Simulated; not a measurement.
# Tl2Au6Rb4, PBE: a self-consistent calculation at fixed positions

Program: an electronic-structure code (development build), plane waves with its own PAW datasets. The cell matches entry 4302645 of the Crystallography Open Database, at 1.000 times its volume per atom.

## Input

Lengths are in Å, energies in eV and positions fractional. Keys for the starting density, mixing and convergence are left out.

```yaml
crystal:
  lattice:
    - [5.659571, 0.0, 0.0]
    - [0.0, 6.741366, 0.0]
    - [0.0, 0.0, 9.044454]
  atoms:
    - { symbol: Tl, position: [0.25, 0.5, 0.57444] }
    - { symbol: Tl, position: [0.75, 0.5, 0.42556] }
    - { symbol: Au, position: [0.25, 0.20949, 0.78478] }
    - { symbol: Au, position: [0.25, 0.79051, 0.78478] }
    - { symbol: Au, position: [0.75, 0.79051, 0.21522] }
    - { symbol: Au, position: [0.75, 0.20949, 0.21522] }
    - { symbol: Au, position: [0.0, 0.0, 0.0] }
    - { symbol: Au, position: [0.5, 0.0, 0.0] }
    - { symbol: Rb, position: [0.25, 0.0, 0.3741] }
    - { symbol: Rb, position: [0.75, 0.0, 0.6259] }
    - { symbol: Rb, position: [0.25, 0.5, 0.1328] }
    - { symbol: Rb, position: [0.75, 0.5, 0.8672] }
kpoints:
  mp_grid: { grid: [3, 3, 2], shift: [0.5, 0.5, 0.5] }
magnetization:
  spin_polarized: false
scf:
  occupations: { method: fermi_dirac }
  lower_state_search: "off"
hamiltonian:
  pseudopotentials: { kind: paw }
  xc: pbe
basis:
  ecutwfc: 420
```

## Result

- Free energy: -114856.8491 eV per cell, -9571.4041 eV per atom (its zero depends on the PAW datasets)
- Energy extrapolated to zero smearing: -114856.8391 eV per cell
- Valence electrons: 176
- k-points at the start of the run: 4
- Spin: not polarised

Electrons near each atom are the smooth valence density's integral over a sphere (radii in Å: Tl 1.40, Au 1.40, Rb 1.40). The spheres may overlap, only waves up to 11 Å⁻¹ are summed, and the values aren't ionic charges.

| Atom | Electrons |
|---|---|
| Tl 1 | 11.35 |
| Tl 2 | 11.35 |
| Au 3 | 17.86 |
| Au 4 | 17.86 |
| Au 5 | 17.86 |
| Au 6 | 17.86 |
| Au 7 | 17.85 |
| Au 8 | 17.85 |
| Rb 9 | 7.47 |
| Rb 10 | 7.47 |
| Rb 11 | 7.47 |
| Rb 12 | 7.47 |

Long-wave Fourier components of the smooth valence density, as its integral over the cell times exp(-iG·r), in electrons:

| h k l | d, Å | Re | Im |
|---|---|---|---|
| 0 0 1 | 9.044 | 29.6 | 0.00 |
| 0 1 0 | 6.741 | 29.0 | 0.00 |
| 0 1 1 | 5.405 | 36.2 | 0.00 |
| 0 1 -1 | 5.405 | 36.2 | 0.00 |
| 1 0 1 | 4.798 | 51.6 | 0.00 |
| 1 0 -1 | 4.798 | -51.6 | 0.00 |
| 0 0 2 | 4.522 | -14.7 | 0.00 |
| 1 1 1 | 3.909 | 6.28 | 0.00 |
| 1 1 -1 | 3.909 | -6.28 | 0.00 |
| 1 -1 1 | 3.909 | 6.28 | 0.00 |
| 1 -1 -1 | 3.909 | -6.28 | 0.00 |
| 0 1 2 | 3.756 | 5.88 | 0.00 |
| 0 1 -2 | 3.756 | 5.88 | 0.00 |
| 1 0 2 | 3.533 | 9.37 | 0.00 |

This state isn't known to be the ground state.
